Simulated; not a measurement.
# C2B4Li4P, PBE: a self-consistent calculation at fixed positions

Program: an electronic-structure code (development build), plane waves with its own PAW datasets. The cell is a crystal's, with a point defect. It was generated, and needn't be a real material.

## Input

Lengths are in Å, energies in eV and positions fractional. Keys for the starting density, mixing and convergence are left out.

```yaml
crystal:
  lattice:
    - [4.552166, 0.007496, 0.031889]
    - [0.007496, 4.364049, -0.017218]
    - [0.054746, -0.029559, 7.431498]
  atoms:
    - { symbol: C, position: [0.999034, 0.512034, 0.196663] }
    - { symbol: C, position: [0.49007, 0.035845, 0.769504] }
    - { symbol: B, position: [0.261284, 0.54457, 0.036985] }
    - { symbol: B, position: [0.529947, 0.698733, 0.913326] }
    - { symbol: B, position: [0.758785, 0.514039, 0.058686] }
    - { symbol: B, position: [0.537491, 0.213715, 0.964093] }
    - { symbol: Li, position: [0.030443, 0.993497, 0.475981] }
    - { symbol: Li, position: [0.561501, 0.501602, 0.533514] }
    - { symbol: Li, position: [0.500984, 0.968701, 0.192823] }
    - { symbol: Li, position: [0.000512, 0.456357, 0.78604] }
    - { symbol: P, position: [0.986058, 0.011926, 0.997996] }
kpoints:
  mp_grid: { grid: [4, 4, 3], shift: [0.0, 0.5, 0.0] }
magnetization:
  spin_polarized: true
scf:
  occupations: { method: fermi_dirac }
hamiltonian:
  pseudopotentials: { kind: paw }
  xc: pbe
total_charge: 1
basis:
  ecutwfc: 420
```

## Result

- Free energy: -2696.0041 eV per cell, -245.0913 eV per atom (its zero depends on the PAW datasets)
- Energy extrapolated to zero smearing: -2695.9444 eV per cell
- Valence electrons: 36
- k-points at the start of the run: 24
- Spin: collinear
- Total spin moment of the cell: about -0.3 μB

Electrons near each atom are the smooth valence density's integral over a sphere (radii in Å: C 1.06, B 1.15, Li 1.40, P 1.39). The spheres may overlap, only waves up to 11 Å⁻¹ are summed, and the values aren't ionic charges. The spin moments are the program's own, from other spheres that don't overlap.

| Atom | Electrons | Spin moment, μB |
|---|---|---|
| C 1 | 3.74 | -0.01 |
| C 2 | 3.48 | -0.08 |
| B 3 | 3.05 | 0.00 |
| B 4 | 3.07 | 0.00 |
| B 5 | 3.38 | 0.00 |
| B 6 | 3.07 | 0.00 |
| Li 7 | 2.26 | -0.01 |
| Li 8 | 2.27 | 0.00 |
| Li 9 | 2.87 | 0.00 |
| Li 10 | 2.76 | 0.00 |
| P 11 | 4.26 | 0.00 |

Long-wave Fourier components of the smooth valence density, as its integral over the cell times exp(-iG·r), in electrons:

| h k l | d, Å | Re | Im |
|---|---|---|---|
| 0 0 1 | 7.431 | 12.2 | 0.93 |
| 1 0 0 | 4.552 | -0.87 | 1.40 |
| 0 1 0 | 4.364 | -1.21 | -0.09 |
| 1 0 1 | 3.907 | -0.61 | -3.33 |
| 1 0 -1 | 3.857 | -0.58 | 4.29 |
| 0 1 -1 | 3.776 | -2.75 | -1.70 |
| 0 1 1 | 3.750 | 0.16 | 2.03 |
| 0 0 2 | 3.715 | 3.09 | -1.43 |
| 1 1 0 | 3.155 | -2.58 | -1.33 |
| 1 -1 0 | 3.145 | -3.30 | -0.86 |
| 1 -1 1 | 2.912 | -4.07 | 1.67 |
| 1 1 1 | 2.909 | -2.98 | 1.03 |
| 1 1 -1 | 2.900 | -3.53 | 0.81 |
| 1 0 2 | 2.899 | 0.37 | 0.86 |

This state isn't known to be the ground state.
